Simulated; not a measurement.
# N2H12B2, r2SCAN: a self-consistent calculation at fixed positions

Program: an electronic-structure code (development build), plane waves with its own PAW datasets. The cell is strained, with displaced atoms. It was generated, and needn't be a real material.

## Input

Lengths are in Å, energies in eV and positions fractional. Keys for the starting density, mixing and convergence are left out.

```yaml
crystal:
  lattice:
    - [5.364106, 0.022967, 0.084285]
    - [0.020805, 4.861731, -0.021475]
    - [0.077895, -0.02191, 5.063827]
  atoms:
    - { symbol: "N", position: [0.992388, 0.224847, 0.319088] }
    - { symbol: "N", position: [0.503576, 0.773636, 0.795532] }
    - { symbol: H, position: [0.998379, 0.44386, 0.345077] }
    - { symbol: H, position: [0.503132, 0.549184, 0.840602] }
    - { symbol: H, position: [0.157108, 0.12528, 0.386396] }
    - { symbol: H, position: [0.348843, 0.844699, 0.897649] }
    - { symbol: H, position: [0.862909, 0.130366, 0.392009] }
    - { symbol: H, position: [0.63758, 0.871511, 0.904733] }
    - { symbol: B, position: [0.991858, 0.168449, 0.991137] }
    - { symbol: B, position: [0.499066, 0.823201, 0.504491] }
    - { symbol: H, position: [0.999962, 0.957364, 0.947997] }
    - { symbol: H, position: [0.490424, 0.052064, 0.455848] }
    - { symbol: H, position: [0.196075, 0.245812, 0.895453] }
    - { symbol: H, position: [0.328427, 0.743094, 0.394523] }
    - { symbol: H, position: [0.823816, 0.274948, 0.905352] }
    - { symbol: H, position: [0.665431, 0.737148, 0.417757] }
kpoints:
  mp_grid: { grid: [4, 4, 4], shift: [0.5, 0.0, 0.0] }
magnetization:
  spin_polarized: false
scf:
  occupations: { method: gaussian, width: 0.1165 }
  lower_state_search: "off"
hamiltonian:
  pseudopotentials: { kind: paw }
  xc: r2scan
basis:
  ecutwfc: 500
```

## Result

- Free energy: -1276.7421 eV per cell, -79.7964 eV per atom (its zero depends on the PAW datasets)
- Energy extrapolated to zero smearing: -1276.7421 eV per cell
- Valence electrons: 28
- k-points at the start of the run: 32
- Spin: not polarised

Electrons near each atom are the smooth valence density's integral over a sphere (radii in Å: N 1.02, H 0.66, B 1.15). The spheres may overlap, only waves up to 11 Å⁻¹ are summed, and the values aren't ionic charges.

| Atom | Electrons |
|---|---|
| N 1 | 5.58 |
| N 2 | 5.57 |
| H 3 | 0.84 |
| H 4 | 0.78 |
| H 5 | 0.86 |
| H 6 | 0.95 |
| H 7 | 1.19 |
| H 8 | 0.91 |
| B 9 | 3.79 |
| B 10 | 4.24 |
| H 11 | 0.94 |
| H 12 | 0.85 |
| H 13 | 0.77 |
| H 14 | 0.84 |
| H 15 | 0.85 |
| H 16 | 0.92 |

Long-wave Fourier components of the smooth valence density, as its integral over the cell times exp(-iG·r), in electrons:

| h k l | d, Å | Re | Im |
|---|---|---|---|
| 1 0 0 | 5.362 | -0.21 | 0.22 |
| 0 0 1 | 5.062 | -0.65 | 0.43 |
| 0 1 0 | 4.862 | 5.49 | 0.04 |
| 1 0 1 | 3.739 | 1.89 | -7.77 |
| 1 0 -1 | 3.625 | 1.73 | 7.74 |
| 1 1 0 | 3.617 | 0.36 | -13.5 |
| 1 -1 0 | 3.586 | 0.00 | 13.2 |
| 0 1 -1 | 3.522 | 6.65 | -0.88 |
| 0 1 1 | 3.491 | -6.72 | -0.90 |
| 1 -1 1 | 2.965 | 1.87 | -0.61 |
| 1 1 1 | 2.963 | 2.34 | 0.02 |
| 1 1 -1 | 2.923 | 1.91 | 1.22 |
| 1 -1 -1 | 2.889 | 2.12 | -0.48 |
| 2 0 0 | 2.681 | 8.77 | 0.47 |

This state isn't known to be the ground state.
